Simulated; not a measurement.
# Pb4Au2, r2SCAN: a self-consistent calculation at fixed positions

Program: an electronic-structure code (development build), plane waves with its own PAW datasets. The cell is strained, with displaced atoms. It was generated, and needn't be a real material.

## Input

Lengths are in Å, energies in eV and positions fractional. Keys for the starting density, mixing and convergence are left out.

```yaml
crystal:
  lattice:
    - [-0.000892, 0.076057, 5.839884]
    - [3.807492, -3.597826, 2.870113]
    - [3.75002, 3.539461, -2.871268]
  atoms:
    - { symbol: Pb, position: [0.646144, 0.501182, 0.876418] }
    - { symbol: Pb, position: [0.154215, 0.250191, 0.500636] }
    - { symbol: Pb, position: [0.361546, 0.517123, 0.244728] }
    - { symbol: Pb, position: [0.841805, 0.75337, 0.422062] }
    - { symbol: Au, position: [0.159518, 0.977212, 0.9528] }
    - { symbol: Au, position: [0.64365, 0.088531, 0.935274] }
kpoints:
  mp_grid: { grid: [4, 4, 4], shift: [0.5, 0.5, 0.5] }
magnetization:
  spin_polarized: false
scf:
  occupations: { method: fermi_dirac }
  lower_state_search: "off"
hamiltonian:
  pseudopotentials: { kind: paw }
  xc: r2scan
basis:
  ecutwfc: 500
```

## Result

- Free energy: -74008.8832 eV per cell, -12334.8139 eV per atom (its zero depends on the PAW datasets)
- Energy extrapolated to zero smearing: -74008.8416 eV per cell
- Valence electrons: 94
- k-points at the start of the run: 32
- Spin: not polarised

Electrons near each atom are the smooth valence density's integral over a sphere (radii in Å: Pb 1.40, Au 1.40). The spheres may overlap, only waves up to 11 Å⁻¹ are summed, and the values aren't ionic charges.

| Atom | Electrons |
|---|---|
| Pb 1 | 12.11 |
| Pb 2 | 12.13 |
| Pb 3 | 12.00 |
| Pb 4 | 12.08 |
| Au 5 | 17.81 |
| Au 6 | 17.96 |

Long-wave Fourier components of the smooth valence density, as its integral over the cell times exp(-iG·r), in electrons:

| h k l | d, Å | Re | Im |
|---|---|---|---|
| 0 1 0 | 5.258 | 7.76 | -4.92 |
| 0 0 1 | 5.176 | 17.5 | 2.60 |
| 1 1 0 | 4.620 | 4.90 | 2.46 |
| 1 0 -1 | 4.620 | -5.86 | 6.89 |
| 1 0 0 | 4.598 | -2.71 | -0.43 |
| 1 1 -1 | 4.479 | 15.5 | -5.15 |
| 0 1 1 | 3.778 | 24.6 | 7.58 |
| 0 1 -1 | 3.605 | 9.22 | -14.5 |
| 1 -1 -1 | 2.934 | -23.3 | -4.45 |
| 2 1 -1 | 2.919 | 10.6 | -13.2 |
| 1 1 1 | 2.905 | 29.5 | 1.02 |
| 1 2 0 | 2.902 | -4.67 | 4.32 |
| 1 -1 0 | 2.886 | 14.4 | -5.98 |
| 1 0 -2 | 2.874 | 23.1 | 3.66 |

This state isn't known to be the ground state.
